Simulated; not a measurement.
# K2H2F4, Hartree-Fock: a self-consistent calculation at fixed positions

Program: an electronic-structure code (development build), plane waves with its own PAW datasets. The cell is strained, with displaced atoms. It was generated, and needn't be a real material.

## Input

Lengths are in Å, energies in eV and positions fractional. Keys for the starting density, mixing and convergence are left out.

```yaml
crystal:
  lattice:
    - [-2.807931, 2.830655, 3.362989]
    - [2.853897, -2.810434, 3.384424]
    - [2.80031, 2.802813, -3.346152]
  atoms:
    - { symbol: K, position: [0.250467, 0.252018, 0.002231] }
    - { symbol: K, position: [0.747006, 0.750178, 7.0e-06] }
    - { symbol: H, position: [0.49903, 0.998589, 0.499554] }
    - { symbol: H, position: [2.9e-05, 0.501408, 0.498229] }
    - { symbol: F, position: [0.643473, 0.143968, 0.788256] }
    - { symbol: F, position: [0.136171, 0.356006, 0.497755] }
    - { symbol: F, position: [0.360911, 0.862559, 0.224882] }
    - { symbol: F, position: [0.858982, 0.639241, 0.493095] }
kpoints:
  mp_grid: { grid: [3, 3, 3], shift: [0, 0, 0] }
magnetization:
  spin_polarized: false
scf:
  occupations: { method: fermi_dirac }
hamiltonian:
  pseudopotentials: { kind: paw }
  xc: hf
basis:
  ecutwfc: 420
```

## Result

The hybrid ran on the mesh above. Its free energy and density were then corrected to a 4×4×5 mesh, by adding the change that a PBE run showed between the two meshes.

- Free energy: -6280.1002 eV per cell, -785.0125 eV per atom (its zero depends on the PAW datasets)
- Valence electrons: 48
- k-points at the start of the run: 14
- Spin: not polarised

Electrons near each atom are the smooth valence density's integral over a sphere (radii in Å: K 1.40, H 0.66, F 0.96). The spheres may overlap, only waves up to 11 Å⁻¹ are summed, and the values aren't ionic charges.

| Atom | Electrons |
|---|---|
| K 1 | 7.82 |
| K 2 | 7.82 |
| H 3 | 0.95 |
| H 4 | 0.95 |
| F 5 | 6.88 |
| F 6 | 6.89 |
| F 7 | 6.90 |
| F 8 | 6.89 |

Long-wave Fourier components of the smooth valence density, as its integral over the cell times exp(-iG·r), in electrons:

| h k l | d, Å | Re | Im |
|---|---|---|---|
| 0 1 0 | 4.363 | -0.02 | -0.30 |
| 1 0 0 | 4.337 | 0.03 | 0.25 |
| 0 1 -1 | 4.311 | -0.17 | -0.31 |
| 1 0 -1 | 4.305 | -0.31 | 0.37 |
| 1 -1 0 | 3.996 | 1.17 | 0.10 |
| 0 0 1 | 3.985 | 1.29 | -0.55 |
| 1 1 -1 | 3.373 | 13.6 | 0.01 |
| 1 -1 -1 | 2.827 | 6.36 | 0.16 |
| 1 -1 1 | 2.817 | 5.94 | 0.09 |
| 1 1 0 | 2.592 | -17.6 | -0.38 |
| 0 2 -1 | 2.585 | -17.4 | 0.06 |
| 2 0 -1 | 2.571 | -17.9 | -0.34 |
| 1 1 -2 | 2.557 | -17.4 | 0.25 |
| 1 -2 0 | 2.376 | -14.6 | -0.04 |

This state isn't known to be the ground state.
